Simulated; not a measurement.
# Sm3Pt3Zn3, r2SCAN: a self-consistent calculation at fixed positions

Program: an electronic-structure code (development build), plane waves with its own PAW datasets. The cell is a known structure type with other elements put in, at an estimated volume. It was generated, and needn't be a real material.

## Input

Lengths are in Å, energies in eV and positions fractional. Keys for the starting density, mixing and convergence are left out.

```yaml
crystal:
  lattice:
    - [3.67885, 6.371952, 0.0]
    - [-3.67885, 6.371952, 0.0]
    - [0.0, 0.0, 4.053213]
  atoms:
    - { symbol: Sm, position: [0.4124, 0.5876, 0.0] }
    - { symbol: Sm, position: [0.5876, 0.0, 0.0] }
    - { symbol: Sm, position: [0.0, 0.4124, 0.0] }
    - { symbol: Pt, position: [0.0, 0.0, 0.0] }
    - { symbol: Zn, position: [0.7571, 0.2429, 0.5] }
    - { symbol: Zn, position: [0.2429, 0.0, 0.5] }
    - { symbol: Zn, position: [0.0, 0.7571, 0.5] }
    - { symbol: Pt, position: [0.3333, 0.3334, 0.5] }
    - { symbol: Pt, position: [0.6667, 0.6666, 0.5] }
kpoints:
  mp_grid: { grid: [3, 3, 5], shift: [0.0, 0.0, 0.5] }
magnetization:
  spin_polarized: false
scf:
  occupations: { method: fermi_dirac }
  lower_state_search: standard
hamiltonian:
  pseudopotentials: { kind: paw }
  xc: r2scan
basis:
  ecutwfc: 500
```

## Result

- Free energy: -72355.3021 eV per cell, -8039.4780 eV per atom (its zero depends on the PAW datasets)
- Energy extrapolated to zero smearing: -72355.0663 eV per cell
- Valence electrons: 138
- k-points at the start of the run: 23 (the crystal's symmetry wasn't imposed)
- Spin: not polarised

Electrons near each atom are the smooth valence density's integral over a sphere (radii in Å: Sm 1.40, Pt 1.40, Zn 1.40). The spheres may overlap, only waves up to 11 Å⁻¹ are summed, and the values aren't ionic charges.

| Atom | Electrons |
|---|---|
| Sm 1 | 13.72 |
| Sm 2 | 13.72 |
| Sm 3 | 13.72 |
| Pt 4 | 17.03 |
| Zn 5 | 11.23 |
| Zn 6 | 11.23 |
| Zn 7 | 11.23 |
| Pt 8 | 17.05 |
| Pt 9 | 17.05 |

Long-wave Fourier components of the smooth valence density, as the integral over the cell of the density times exp(-iG·r), in electrons:

| h k l | d, Å | Re | Im |
|---|---|---|---|
| 0 1 0 | 6.372 | 2.36 | 0.00 |
| 1 0 0 | 6.372 | 2.38 | 0.00 |
| 1 1 0 | 6.372 | 2.38 | 0.00 |
| 0 0 1 | 4.053 | -9.78 | 0.00 |
| 1 -1 0 | 3.679 | 17.1 | 2.10 |
| 1 2 0 | 3.679 | 17.1 | 2.10 |
| 2 1 0 | 3.679 | 17.1 | -2.10 |
| 0 1 1 | 3.420 | 7.76 | 0.01 |
| 0 1 -1 | 3.420 | 7.76 | -0.01 |
| 1 0 1 | 3.420 | 7.73 | 0.00 |
| 1 0 -1 | 3.420 | 7.75 | 0.00 |
| 1 1 1 | 3.420 | 7.73 | 0.00 |
| 1 1 -1 | 3.420 | 7.75 | 0.00 |
| 0 2 0 | 3.186 | 8.83 | 0.00 |

This state isn't known to be the ground state. Spin polarisation was switched off, and a magnetic state may lie much lower.
